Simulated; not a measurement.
# CoC2N2S2, r2SCAN: a self-consistent calculation at fixed positions

Program: an electronic-structure code (development build), plane waves with its own PAW datasets. The cell is strained, with displaced atoms. It was generated, and needn't be a real material.

## Input

Lengths are in Å, energies in eV and positions fractional. Keys for the starting density, mixing and convergence are left out.

```yaml
crystal:
  lattice:
    - [0.022811, 3.787597, -0.018125]
    - [5.400976, -1.861356, -0.048785]
    - [1.786453, 0.039179, -6.007647]
  atoms:
    - { symbol: Co, position: [0.007939, 0.006373, 0.00069] }
    - { symbol: C, position: [0.759105, 0.525889, 0.778104] }
    - { symbol: C, position: [0.240925, 0.46984, 0.217042] }
    - { symbol: "N", position: [0.859774, 0.720772, 0.826666] }
    - { symbol: "N", position: [0.130903, 0.269829, 0.169285] }
    - { symbol: S, position: [0.603366, 0.24075, 0.725085] }
    - { symbol: S, position: [0.376567, 0.768155, 0.262407] }
kpoints:
  mp_grid: { grid: [5, 4, 3], shift: [0.0, 0.0, 0.5] }
magnetization:
  spin_polarized: false
scf:
  occupations: { method: fermi_dirac }
  lower_state_search: "off"
hamiltonian:
  pseudopotentials: { kind: paw }
  xc: r2scan
basis:
  ecutwfc: 500
```

## Result

- Free energy: -8213.6943 eV per cell, -1173.3849 eV per atom (its zero depends on the PAW datasets)
- Energy extrapolated to zero smearing: -8213.6093 eV per cell
- Valence electrons: 47
- k-points at the start of the run: 31
- Spin: not polarised

Electrons near each atom are the smooth valence density's integral over a sphere (radii in Å: Co 1.39, C 1.06, N 1.02, S 1.32). The spheres may overlap, only waves up to 11 Å⁻¹ are summed, and the values aren't ionic charges.

| Atom | Electrons |
|---|---|
| Co 1 | 16.31 |
| C 2 | 4.75 |
| C 3 | 4.58 |
| N 4 | 5.28 |
| N 5 | 5.24 |
| S 6 | 5.56 |
| S 7 | 5.48 |

Long-wave Fourier components of the smooth valence density, as its integral over the cell times exp(-iG·r), in electrons:

| h k l | d, Å | Re | Im |
|---|---|---|---|
| 0 0 1 | 5.988 | 19.9 | -0.02 |
| 0 1 0 | 5.171 | 8.17 | -0.74 |
| 0 1 1 | 4.652 | 12.7 | -0.97 |
| 1 0 0 | 3.566 | 13.9 | -0.81 |
| 1 -1 0 | 3.546 | 14.3 | -0.58 |
| 0 1 -1 | 3.443 | 12.9 | 0.06 |
| 1 0 1 | 3.225 | 2.68 | -1.22 |
| 1 -1 -1 | 3.183 | 2.42 | -0.10 |
| 0 1 2 | 3.004 | 9.71 | -0.81 |
| 0 0 2 | 2.994 | -0.01 | -0.70 |
| 1 -1 1 | 2.935 | 26.7 | 0.38 |
| 1 0 -1 | 2.925 | 26.5 | -0.43 |
| 0 2 1 | 2.679 | 14.0 | -1.02 |
| 0 2 0 | 2.586 | 5.37 | -0.95 |

This state isn't known to be the ground state.
